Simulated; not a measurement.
# Co2B2Er, LDA +U: a self-consistent calculation at fixed positions

Program: an electronic-structure code (development build), plane waves with its own PAW datasets. The cell is a known structure type with other elements put in, at an estimated volume. It was generated, and needn't be a real material.

## Input

Lengths are in Å, energies in eV and positions fractional. Keys for the starting density, mixing and convergence are left out.

```yaml
crystal:
  lattice:
    - [0.0, 3.498154, 0.0]
    - [3.498154, 0.0, 0.0]
    - [1.749077, 1.749077, -4.580098]
  atoms:
    - { symbol: Co, position: [0.75, 0.25, 0.5] }
    - { symbol: Co, position: [0.25, 0.75, 0.5] }
    - { symbol: B, position: [0.378, 0.378, 0.244] }
    - { symbol: B, position: [0.622, 0.622, 0.756] }
    - { symbol: Er, position: [0.0, 0.0, 0.0] }
kpoints:
  mp_grid: { grid: [6, 6, 4], shift: [0.5, 0.5, 0.5] }
magnetization:
  spin_polarized: false
scf:
  occupations: { method: fermi_dirac }
hamiltonian:
  pseudopotentials: { kind: paw }
  xc: lda
  hubbard:
    projectors: all-electron-ortho-atomic
    sites:
      - { species: Co, l: d, u_eff: 4.93 }
      - { species: Er, l: f, u_eff: 3.99 }
basis:
  ecutwfc: 420
```

## Result

- Free energy: -22279.0241 eV per cell, -4455.8048 eV per atom (its zero depends on the PAW datasets)
- Energy extrapolated to zero smearing: -22278.9661 eV per cell
- Valence electrons: 62
- k-points at the start of the run: 42
- Spin: not polarised

Electrons near each atom are the smooth valence density's integral over a sphere (radii in Å: Co 1.39, B 1.15, Er 1.40). The spheres may overlap, only waves up to 11 Å⁻¹ are summed, and the values aren't ionic charges.

| Atom | Electrons |
|---|---|
| Co 1 | 17.42 |
| Co 2 | 17.42 |
| B 3 | 2.82 |
| B 4 | 2.82 |
| Er 5 | 20.18 |

Eigenvalues of the Hubbard occupation matrices (for one spin):

- Co 1 3d: 0.70 0.79 0.79 0.84 0.86
- Co 2 3d: 0.70 0.79 0.79 0.84 0.86
- Er 5 4f: 0.01 0.95 0.96 0.97 0.98 0.98 0.99

Long-wave Fourier components of the smooth valence density, as its integral over the cell times exp(-iG·r), in electrons:

| h k l | d, Å | Re | Im |
|---|---|---|---|
| 0 0 1 | 4.580 | -11.6 | 0.00 |
| 0 1 0 | 3.268 | 13.2 | 0.00 |
| 0 1 1 | 3.268 | 13.2 | 0.00 |
| 1 0 0 | 3.268 | 13.2 | 0.00 |
| 1 0 1 | 3.268 | 13.2 | 0.00 |
| 1 1 1 | 2.474 | -8.12 | 0.00 |
| 1 -1 0 | 2.474 | -8.12 | 0.00 |
| 0 1 2 | 2.300 | 12.9 | 0.00 |
| 0 1 -1 | 2.300 | 12.9 | 0.00 |
| 1 0 2 | 2.300 | 12.9 | 0.00 |
| 1 0 -1 | 2.300 | 12.9 | 0.00 |
| 0 0 2 | 2.290 | 31.6 | 0.00 |
| 1 1 0 | 2.176 | 31.8 | 0.00 |
| 1 1 2 | 2.176 | 31.8 | 0.00 |

This state isn't known to be the ground state.
